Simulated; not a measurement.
# Rb10H10Co4Sc2Sn2, a composed functional: a self-consistent calculation at fixed positions

Program: an electronic-structure code (development build), plane waves with its own PAW datasets. The cell is a stack of two films. It was generated, and needn't be a real material.

## Input

Lengths are in Å, energies in eV and positions fractional. Keys for the starting density, mixing and convergence are left out.

```yaml
crystal:
  lattice:
    - [4.32142, -0.021082, -0.05565]
    - [2.142453, 3.676859, -0.029741]
    - [-0.554185, -0.022032, 46.201624]
  atoms:
    - { symbol: Rb, position: [0.451764, 0.939617, 0.05959] }
    - { symbol: Rb, position: [0.834577, 0.250117, 0.14443] }
    - { symbol: Rb, position: [0.130932, 0.576213, 0.226598] }
    - { symbol: Rb, position: [0.445831, 0.971713, 0.313234] }
    - { symbol: Rb, position: [0.835347, 0.28211, 0.397199] }
    - { symbol: Rb, position: [0.190367, 0.507852, 0.473756] }
    - { symbol: Rb, position: [0.501677, 0.884825, 0.558] }
    - { symbol: Rb, position: [0.819667, 0.262417, 0.64412] }
    - { symbol: Rb, position: [0.209096, 0.559178, 0.727002] }
    - { symbol: Rb, position: [0.493444, 0.982846, 0.804908] }
    - { symbol: H, position: [0.815355, 0.325346, 0.029426] }
    - { symbol: H, position: [0.08396, 0.562853, 0.104507] }
    - { symbol: H, position: [0.498241, 0.855588, 0.1849] }
    - { symbol: H, position: [0.845751, 0.221997, 0.271407] }
    - { symbol: H, position: [0.203136, 0.640402, 0.357012] }
    - { symbol: H, position: [0.482495, 0.98109, 0.437924] }
    - { symbol: H, position: [0.855311, 0.266681, 0.517754] }
    - { symbol: H, position: [0.107391, 0.650974, 0.598034] }
    - { symbol: H, position: [0.45769, 0.914079, 0.682542] }
    - { symbol: H, position: [0.788505, 0.278921, 0.765426] }
    - { symbol: Co, position: [0.094691, 0.393066, 0.908785] }
    - { symbol: Co, position: [0.353226, 0.892593, 0.987066] }
    - { symbol: Co, position: [0.365189, 0.75077, 0.872752] }
    - { symbol: Co, position: [0.783526, 0.159792, 0.942349] }
    - { symbol: Sc, position: [0.11622, 0.477055, 0.845865] }
    - { symbol: Sc, position: [0.416835, 0.828621, 0.922227] }
    - { symbol: Sn, position: [0.694036, 0.09351, 0.881175] }
    - { symbol: Sn, position: [0.020439, 0.524577, 0.969496] }
kpoints:
  mp_grid: { grid: [5, 5, 1], shift: [0.0, 0.5, 0.5] }
magnetization:
  spin_polarized: false
scf:
  occupations: { method: fermi_dirac, width: 0.1159 }
  lower_state_search: "off"
hamiltonian:
  pseudopotentials: { kind: paw }
  xc: { exchange: { pbe: 0.49, b88: 0.51 }, correlation: pbe }
basis:
  ecutwfc: 420
```

## Result

- Free energy: -69761.2375 eV per cell, -2491.4728 eV per atom (its zero depends on the PAW datasets)
- Energy extrapolated to zero smearing: -69760.9919 eV per cell
- Valence electrons: 218
- k-points at the start of the run: 13
- Spin: not polarised

Electrons near each atom are the smooth valence density's integral over a sphere (radii in Å: Rb 1.40, H 0.66, Co 1.39, Sc 1.40, Sn 1.40). The spheres may overlap, only waves up to 11 Å⁻¹ are summed, and the values aren't ionic charges.

| Atom | Electrons |
|---|---|
| Rb 1 | 7.46 |
| Rb 2 | 7.45 |
| Rb 3 | 7.44 |
| Rb 4 | 7.45 |
| Rb 5 | 7.45 |
| Rb 6 | 7.46 |
| Rb 7 | 7.45 |
| Rb 8 | 7.45 |
| Rb 9 | 7.45 |
| Rb 10 | 7.54 |
| H 11 | 0.56 |
| H 12 | 0.58 |
| H 13 | 0.59 |
| H 14 | 0.58 |
| H 15 | 0.59 |
| H 16 | 0.60 |
| H 17 | 0.59 |
| H 18 | 0.58 |
| H 19 | 0.59 |
| H 20 | 0.59 |
| Co 21 | 16.87 |
| Co 22 | 16.29 |
| Co 23 | 17.11 |
| Co 24 | 16.63 |
| Sc 25 | 9.83 |
| Sc 26 | 10.18 |
| Sn 27 | 12.68 |
| Sn 28 | 12.42 |

Long-wave Fourier components of the smooth valence density, as its integral over the cell times exp(-iG·r), in electrons:

| h k l | d, Å | Re | Im |
|---|---|---|---|
| 0 0 1 | 46.191 | 80.6 | 47.0 |
| 0 0 2 | 23.095 | 41.3 | 71.7 |
| 0 0 3 | 15.397 | -0.87 | 63.2 |
| 0 0 4 | 11.548 | -22.9 | 40.1 |
| 0 0 5 | 9.238 | -22.2 | 11.4 |
| 0 0 6 | 7.698 | -9.09 | -2.77 |
| 0 0 7 | 6.599 | 6.06 | -2.86 |
| 0 0 8 | 5.774 | 8.29 | 6.30 |
| 0 0 9 | 5.132 | 8.40 | 16.0 |
| 0 0 10 | 4.619 | -5.78 | 12.8 |
| 0 0 11 | 4.199 | -8.16 | 7.66 |
| 0 0 12 | 3.849 | -12.9 | 48.5 |
| 1 0 0 | 3.744 | -3.22 | -19.3 |
| 1 0 -1 | 3.738 | -8.80 | -7.58 |

This state isn't known to be the ground state.
